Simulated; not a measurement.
# Lu4In4Rh4, a composed functional: a self-consistent calculation at fixed positions

Program: an electronic-structure code (development build), plane waves with its own PAW datasets. The cell is a slab in vacuum. It was generated, and needn't be a real material.

## Input

Lengths are in Å, energies in eV and positions fractional. Keys for the starting density, mixing and convergence are left out.

```yaml
crystal:
  lattice:
    - [6.923293, 0.0, 0.0]
    - [0.229187, -9.299856, 0.0]
    - [0.0, 0.0, 16.301505]
  atoms:
    - { symbol: Lu, position: [0.027139, 0.65697, 0.211971] }
    - { symbol: Lu, position: [0.458537, 0.142134, 0.200777] }
    - { symbol: Lu, position: [0.570193, 0.537317, 0.16207] }
    - { symbol: Lu, position: [0.006299, 0.022833, 0.168986] }
    - { symbol: In, position: [0.134339, 0.3397, 0.118462] }
    - { symbol: In, position: [0.336177, 0.84729, 0.103831] }
    - { symbol: In, position: [0.645483, 0.036271, 0.022699] }
    - { symbol: In, position: [0.854789, 0.547189, 0.021093] }
    - { symbol: Rh, position: [0.771088, 0.257081, 0.093892] }
    - { symbol: Rh, position: [0.733141, 0.784232, 0.102492] }
    - { symbol: Rh, position: [0.271235, 0.094036, 0.039818] }
    - { symbol: Rh, position: [0.274116, 0.598277, 0.046303] }
kpoints:
  mp_grid: { grid: [3, 2, 1], shift: [0.5, 0.0, 0.0] }
magnetization:
  spin_polarized: false
scf:
  occupations: { method: fermi_dirac }
  lower_state_search: "off"
hamiltonian:
  pseudopotentials: { kind: paw }
  xc: { exchange: r2scan, correlation: pbe }
basis:
  ecutwfc: 500
```

## Result

- Free energy: -107064.0724 eV per cell, -8922.0060 eV per atom (its zero depends on the PAW datasets)
- Energy extrapolated to zero smearing: -107063.9449 eV per cell
- Valence electrons: 220
- k-points at the start of the run: 4
- Spin: not polarised

Electrons near each atom are the smooth valence density's integral over a sphere (radii in Å: Lu 1.40, In 1.40, Rh 1.40). The spheres may overlap, only waves up to 11 Å⁻¹ are summed, and the values aren't ionic charges.

| Atom | Electrons |
|---|---|
| Lu 1 | 22.65 |
| Lu 2 | 22.68 |
| Lu 3 | 22.76 |
| Lu 4 | 22.75 |
| In 5 | 11.48 |
| In 6 | 11.63 |
| In 7 | 11.52 |
| In 8 | 11.38 |
| Rh 9 | 16.18 |
| Rh 10 | 16.19 |
| Rh 11 | 16.22 |
| Rh 12 | 16.11 |

Long-wave Fourier components of the smooth valence density, as its integral over the cell times exp(-iG·r), in electrons:

| h k l | d, Å | Re | Im |
|---|---|---|---|
| 0 0 1 | 16.302 | 143 | -138 |
| 0 1 0 | 9.300 | 5.90 | 3.89 |
| 0 0 2 | 8.151 | 2.35 | -142 |
| 0 1 1 | 8.078 | 7.61 | -2.60 |
| 0 1 -1 | 8.078 | 0.79 | 4.38 |
| 1 0 0 | 6.921 | 0.34 | -1.10 |
| 1 0 1 | 6.371 | -5.51 | -2.25 |
| 1 0 -1 | 6.371 | -2.40 | 5.00 |
| 0 1 2 | 6.130 | 1.32 | -6.46 |
| 0 1 -2 | 6.130 | -0.62 | 1.71 |
| 1 1 0 | 5.619 | -7.05 | 5.47 |
| 1 -1 0 | 5.488 | -1.34 | -25.5 |
| 0 0 3 | 5.434 | -54.5 | -48.5 |
| 1 1 1 | 5.312 | 4.73 | -8.58 |

This state isn't known to be the ground state.
